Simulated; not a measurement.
# Bi2O4ClGd, r2SCAN: a self-consistent calculation at fixed positions

Program: an electronic-structure code (development build), plane waves with its own PAW datasets. The cell is a crystal's, with a point defect. It was generated, and needn't be a real material.

## Input

Lengths are in Å, energies in eV and positions fractional. Keys for the starting density, mixing and convergence are left out.

```yaml
crystal:
  lattice:
    - [3.796508, 0.001788, 0.005341]
    - [0.001788, 3.797868, -0.001179]
    - [0.012295, -0.002714, 8.741739]
  atoms:
    - { symbol: Bi, position: [0.500742, 0.4825, 0.727956] }
    - { symbol: Bi, position: [0.491996, 0.513719, 0.277382] }
    - { symbol: O, position: [0.520125, 0.003529, 0.852683] }
    - { symbol: O, position: [0.008015, 0.502977, 0.853909] }
    - { symbol: O, position: [0.516394, 0.991838, 0.156649] }
    - { symbol: Cl, position: [0.017048, 0.495334, 0.150343] }
    - { symbol: O, position: [0.013889, 0.003157, 0.497367] }
    - { symbol: Gd, position: [0.003685, 0.991596, 0.988046] }
kpoints:
  mp_grid: { grid: [5, 5, 2], shift: [0.5, 0.5, 0.5] }
magnetization:
  spin_polarized: false
scf:
  occupations: { method: fermi_dirac, width: 0.0277 }
  lower_state_search: standard
hamiltonian:
  pseudopotentials: { kind: paw }
  xc: r2scan
basis:
  ecutwfc: 500
```

## Result

- Free energy: -37513.8122 eV per cell, -4689.2265 eV per atom (its zero depends on the PAW datasets)
- Energy extrapolated to zero smearing: -37513.7953 eV per cell
- Valence electrons: 79
- k-points at the start of the run: 25
- Spin: not polarised

Electrons near each atom are the smooth valence density's integral over a sphere (radii in Å: Bi 1.40, O 0.95, Cl 1.28, Gd 1.40). The spheres may overlap, only waves up to 11 Å⁻¹ are summed, and the values aren't ionic charges.

| Atom | Electrons |
|---|---|
| Bi 1 | 12.76 |
| Bi 2 | 13.19 |
| O 3 | 5.83 |
| O 4 | 5.83 |
| O 5 | 5.80 |
| Cl 6 | 7.05 |
| O 7 | 5.35 |
| Gd 8 | 16.37 |

Long-wave Fourier components of the smooth valence density, as its integral over the cell times exp(-iG·r), in electrons:

| h k l | d, Å | Re | Im |
|---|---|---|---|
| 0 0 1 | 8.742 | 20.3 | 0.48 |
| 0 0 2 | 4.371 | -7.69 | 3.47 |
| 0 1 0 | 3.798 | -0.80 | 0.45 |
| 1 0 0 | 3.796 | -2.06 | -0.75 |
| 1 0 1 | 3.486 | 8.83 | 1.92 |
| 0 1 -1 | 3.484 | 8.18 | 0.71 |
| 0 1 1 | 3.482 | 11.7 | 0.86 |
| 1 0 -1 | 3.479 | 10.2 | -1.03 |
| 0 0 3 | 2.914 | -3.44 | 3.11 |
| 1 0 2 | 2.870 | 29.3 | 1.65 |
| 0 1 -2 | 2.868 | 28.2 | 0.34 |
| 0 1 2 | 2.866 | 27.5 | 0.80 |
| 1 0 -2 | 2.862 | 29.4 | -2.63 |
| 1 1 0 | 2.686 | 11.8 | 1.70 |

This state isn't known to be the ground state.
